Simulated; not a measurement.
# K2PtS2, HSE06 with spin-orbit coupling: a self-consistent calculation at fixed positions

Program: an electronic-structure code (development build), plane waves with its own PAW datasets. The cell is strained, with displaced atoms. It was generated, and needn't be a real material.

## Input

Lengths are in Å, energies in eV and positions fractional. Keys for the starting density, mixing and convergence are left out.

```yaml
crystal:
  lattice:
    - [-0.048696, -0.005403, 3.526746]
    - [4.493568, -3.489489, 1.705152]
    - [4.607539, 3.575878, -1.83225]
  atoms:
    - { symbol: K, position: [0.525036, 0.74221, 0.772729] }
    - { symbol: K, position: [0.626034, 0.285951, 0.305611] }
    - { symbol: Pt, position: [0.958137, 0.04779, 0.027129] }
    - { symbol: S, position: [0.656684, 0.830082, 0.217441] }
    - { symbol: S, position: [0.23733, 0.224546, 0.752647] }
kpoints:
  mp_grid: { grid: [3, 2, 2], shift: [0, 0, 0] }
magnetization:
  noncollinear: true
  spin_orbit: true
scf:
  occupations: { method: fermi_dirac }
hamiltonian:
  pseudopotentials: { kind: paw_fr }
  xc: hse06
basis:
  ecutwfc: 420
```

## Result

The hybrid ran on the mesh above. Its free energy and density were then corrected to a 6×3×3 mesh, by adding the change that a PBE run showed between the two meshes.

- Free energy: -17422.7939 eV per cell, -3484.5588 eV per atom (its zero depends on the PAW datasets)
- Valence electrons: 48
- k-points at the start of the run: 8
- Spin: spinor wavefunctions, with every site's spin moment under 0.01 μB

Electrons near each atom are the smooth valence density's integral over a sphere (radii in Å: K 1.40, Pt 1.40, S 1.32). The spheres may overlap, only waves up to 11 Å⁻¹ are summed, and the values aren't ionic charges.

| Atom | Electrons |
|---|---|
| K 1 | 7.96 |
| K 2 | 7.99 |
| Pt 3 | 17.33 |
| S 4 | 5.64 |
| S 5 | 5.47 |

Long-wave Fourier components of the smooth valence density, as the integral over the cell of the density times exp(-iG·r), in electrons:

| h k l | d, Å | Re | Im |
|---|---|---|---|
| 0 0 1 | 5.628 | 14.8 | -2.12 |
| 0 1 0 | 5.527 | 15.8 | -4.91 |
| 0 1 1 | 4.549 | 8.78 | -2.89 |
| 0 1 -1 | 3.530 | 17.7 | 1.84 |
| 1 0 -1 | 3.319 | 2.34 | 4.06 |
| 1 1 0 | 3.257 | 9.64 | -4.02 |
| 1 1 -1 | 3.158 | 0.84 | 4.55 |
| 1 0 0 | 3.151 | 0.74 | 7.14 |
| 0 0 2 | 2.814 | -3.10 | 0.09 |
| 0 1 2 | 2.805 | 10.2 | -7.72 |
| 0 2 1 | 2.768 | 12.4 | -8.79 |
| 0 2 0 | 2.764 | -3.89 | -2.85 |
| 1 0 -2 | 2.635 | 16.9 | 5.62 |
| 1 -1 -1 | 2.610 | 14.0 | 4.42 |

This state isn't known to be the ground state.
